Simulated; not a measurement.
# Zn2Br4, r2SCAN: a self-consistent calculation at fixed positions

Program: an electronic-structure code (development build), plane waves with its own PAW datasets. The cell is strained, with displaced atoms. It was generated, and needn't be a real material.

## Input

Lengths are in Å, energies in eV and positions fractional. Keys for the starting density, mixing and convergence are left out.

```yaml
crystal:
  lattice:
    - [6.021105, 3.419002, -0.095205]
    - [-2.021616, 3.444257, 0.000566]
    - [1.930769, 1.096679, 6.239512]
  atoms:
    - { symbol: Zn, position: [0.995651, 0.024216, 0.000428], spin: 0.1667 }
    - { symbol: Zn, position: [0.504559, 0.515279, 0.001056], spin: 0.1667 }
    - { symbol: Br, position: [0.242131, 0.515851, 0.747806], spin: 0.1667 }
    - { symbol: Br, position: [0.76152, 0.99714, 0.744471], spin: 0.1667 }
    - { symbol: Br, position: [0.242807, 0.017643, 0.240233], spin: 0.1667 }
    - { symbol: Br, position: [0.747023, 0.485057, 0.252247], spin: 0.1667 }
kpoints:
  mp_grid: { grid: [3, 5, 3], shift: [0.5, 0.5, 0.0] }
magnetization:
  spin_polarized: true
scf:
  occupations: { method: fermi_dirac, width: 0.0342 }
hamiltonian:
  pseudopotentials: { kind: paw }
  xc: r2scan
basis:
  ecutwfc: 500
total_charge: 1.0
```

## Result

- Free energy: -17829.6465 eV per cell, -2971.6078 eV per atom (its zero depends on the PAW datasets)
- Energy extrapolated to zero smearing: -17829.6330 eV per cell
- Valence electrons: 51
- k-points at the start of the run: 23
- Spin: collinear
- Total spin moment of the cell: about 1.0 μB

Electrons near each atom are the smooth valence density's integral over a sphere (radii in Å: Zn 1.40, Br 1.40). The spheres may overlap, only waves up to 11 Å⁻¹ are summed, and the values aren't ionic charges. The spin moments are the program's own, from other spheres that don't overlap.

| Atom | Electrons | Spin moment, μB |
|---|---|---|
| Zn 1 | 10.70 | 0.01 |
| Zn 2 | 10.63 | 0.00 |
| Br 3 | 5.86 | 0.24 |
| Br 4 | 5.89 | 0.19 |
| Br 5 | 5.89 | 0.18 |
| Br 6 | 5.90 | 0.18 |

Long-wave Fourier components of the smooth valence density, as its integral over the cell times exp(-iG·r), in electrons:

| h k l | d, Å | Re | Im |
|---|---|---|---|
| 1 0 0 | 6.555 | 0.87 | 0.61 |
| 0 0 1 | 6.269 | 21.4 | -0.09 |
| 1 0 1 | 5.502 | 0.04 | 0.62 |
| 0 1 0 | 3.993 | -0.04 | -0.90 |
| 1 0 -1 | 3.941 | -0.01 | -0.30 |
| 1 -1 0 | 3.431 | 17.6 | 2.18 |
| 1 1 0 | 3.390 | 18.0 | -2.19 |
| 2 0 1 | 3.387 | 16.9 | -0.10 |
| 0 1 -1 | 3.368 | 1.23 | -0.61 |
| 0 1 1 | 3.368 | -0.97 | -0.46 |
| 2 0 0 | 3.277 | 4.40 | -0.30 |
| 1 0 2 | 3.267 | -0.83 | 0.50 |
| 1 -1 1 | 3.249 | 4.47 | 1.32 |
| 1 1 1 | 3.215 | 4.48 | -2.38 |

This state isn't known to be the ground state.
